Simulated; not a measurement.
# Th, r2SCAN: a self-consistent calculation at fixed positions

Program: an electronic-structure code (development build), plane waves with its own PAW datasets. The cell is a known structure type with other elements put in, at an estimated volume. It was generated, and needn't be a real material.

## Input

Lengths are in Å, energies in eV and positions fractional. Keys for the starting density, mixing and convergence are left out.

```yaml
crystal:
  lattice:
    - [-2.35928, 2.35928, 2.35928]
    - [2.35928, -2.35928, 2.35928]
    - [2.35928, 2.35928, -2.35928]
  atoms:
    - { symbol: Th, position: [0.0, 0.0, 0.0] }
kpoints:
  mp_grid: { grid: [5, 5, 5], shift: [0.5, 0.5, 0.5] }
magnetization:
  spin_polarized: false
scf:
  occupations: { method: fermi_dirac }
  lower_state_search: "off"
hamiltonian:
  pseudopotentials: { kind: paw }
  xc: r2scan
basis:
  ecutwfc: 500
```

## Result

- Free energy: -13243.3442 eV per cell, -13243.3442 eV per atom (its zero depends on the PAW datasets)
- Energy extrapolated to zero smearing: -13243.2742 eV per cell
- Valence electrons: 12
- k-points at the start of the run: 10
- Spin: not polarised

Electrons near each atom are the smooth valence density's integral over a sphere (radii in Å: Th 1.40). The spheres may overlap, only waves up to 11 Å⁻¹ are summed, and the values aren't ionic charges.

| Atom | Electrons |
|---|---|
| Th 1 | 8.31 |

Long-wave Fourier components of the smooth valence density, as its integral over the cell times exp(-iG·r), in electrons:

| h k l | d, Å | Re | Im |
|---|---|---|---|
| 0 0 1 | 3.337 | 4.44 | 0.00 |
| 0 1 0 | 3.337 | 4.44 | 0.00 |
| 0 1 -1 | 3.337 | 4.44 | 0.00 |
| 1 0 0 | 3.337 | 4.44 | 0.00 |
| 1 0 -1 | 3.337 | 4.44 | 0.00 |
| 1 -1 0 | 3.337 | 4.44 | 0.00 |
| 1 1 -1 | 2.359 | 2.12 | 0.00 |
| 1 -1 1 | 2.359 | 2.12 | 0.00 |
| 1 -1 -1 | 2.359 | 2.12 | 0.00 |
| 0 1 1 | 1.926 | 0.88 | 0.00 |
| 0 1 -2 | 1.926 | 0.88 | 0.00 |
| 0 2 -1 | 1.926 | 0.88 | 0.00 |
| 1 0 1 | 1.926 | 0.88 | 0.00 |
| 1 0 -2 | 1.926 | 0.88 | 0.00 |

This state isn't known to be the ground state.
